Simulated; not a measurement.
# Sn2Zr2F12, r2SCAN: a self-consistent calculation at fixed positions

Program: an electronic-structure code (development build), plane waves with its own PAW datasets. The cell is strained, with displaced atoms. It was generated, and needn't be a real material.

## Input

Lengths are in Å, energies in eV and positions fractional. Keys for the starting density, mixing and convergence are left out.

```yaml
crystal:
  lattice:
    - [6.392391, 0.016753, 0.061599]
    - [0.013303, 5.039531, 0.044605]
    - [-2.716174, 0.046898, 6.154481]
  atoms:
    - { symbol: Sn, position: [0.757412, 0.03031, 0.249646] }
    - { symbol: Sn, position: [0.242915, 0.96332, 0.743733] }
    - { symbol: Zr, position: [0.75833, 0.486556, 0.758044] }
    - { symbol: Zr, position: [0.245709, 0.515771, 0.249492] }
    - { symbol: F, position: [0.682402, 0.200969, 0.906334] }
    - { symbol: F, position: [0.815941, 0.202168, 0.580751] }
    - { symbol: F, position: [0.320039, 0.789775, 0.083854] }
    - { symbol: F, position: [0.169203, 0.776807, 0.410842] }
    - { symbol: F, position: [0.919749, 0.682049, 0.035919] }
    - { symbol: F, position: [0.575904, 0.690931, 0.457098] }
    - { symbol: F, position: [0.081885, 0.310703, 0.971425] }
    - { symbol: F, position: [0.419533, 0.306126, 0.525119] }
    - { symbol: F, position: [0.514974, 0.68467, 0.808095] }
    - { symbol: F, position: [0.983896, 0.681459, 0.68484] }
    - { symbol: F, position: [0.496623, 0.317315, 0.197962] }
    - { symbol: F, position: [0.013913, 0.318663, 0.308226] }
kpoints:
  mp_grid: { grid: [3, 4, 3], shift: [0.5, 0.0, 0.5] }
magnetization:
  spin_polarized: false
scf:
  occupations: { method: fermi_dirac, width: 0.0648 }
  lower_state_search: "off"
hamiltonian:
  pseudopotentials: { kind: paw }
  xc: r2scan
basis:
  ecutwfc: 500
```

## Result

- Free energy: -30202.9168 eV per cell, -1887.6823 eV per atom (its zero depends on the PAW datasets)
- Energy extrapolated to zero smearing: -30202.9168 eV per cell
- Valence electrons: 136
- k-points at the start of the run: 19
- Spin: not polarised

Electrons near each atom are the smooth valence density's integral over a sphere (radii in Å: Sn 1.40, Zr 1.40, F 0.96). The spheres may overlap, only waves up to 11 Å⁻¹ are summed, and the values aren't ionic charges.

| Atom | Electrons |
|---|---|
| Sn 1 | 12.09 |
| Sn 2 | 12.07 |
| Zr 3 | 10.71 |
| Zr 4 | 10.89 |
| F 5 | 6.83 |
| F 6 | 6.80 |
| F 7 | 6.82 |
| F 8 | 6.84 |
| F 9 | 6.84 |
| F 10 | 6.80 |
| F 11 | 6.82 |
| F 12 | 6.81 |
| F 13 | 6.82 |
| F 14 | 6.84 |
| F 15 | 6.81 |
| F 16 | 6.84 |

Long-wave Fourier components of the smooth valence density, as its integral over the cell times exp(-iG·r), in electrons:

| h k l | d, Å | Re | Im |
|---|---|---|---|
| 0 0 1 | 6.180 | -0.60 | -1.25 |
| 1 0 0 | 5.873 | 1.92 | 0.66 |
| 1 0 -1 | 5.471 | 10.5 | 0.49 |
| 0 1 0 | 5.039 | -9.65 | 0.69 |
| 0 1 1 | 3.939 | -6.85 | 1.29 |
| 0 1 -1 | 3.872 | 5.65 | -0.94 |
| 1 1 0 | 3.847 | 13.3 | 1.19 |
| 1 -1 0 | 3.802 | -14.1 | 0.54 |
| 1 -1 -1 | 3.715 | -35.7 | 1.23 |
| 1 1 -1 | 3.698 | -35.8 | -1.64 |
| 1 0 1 | 3.605 | -2.53 | 0.50 |
| 1 0 -2 | 3.330 | 1.11 | 0.85 |
| 2 0 -1 | 3.184 | -0.83 | 1.26 |
| 0 0 2 | 3.090 | -14.3 | 1.08 |

This state isn't known to be the ground state.
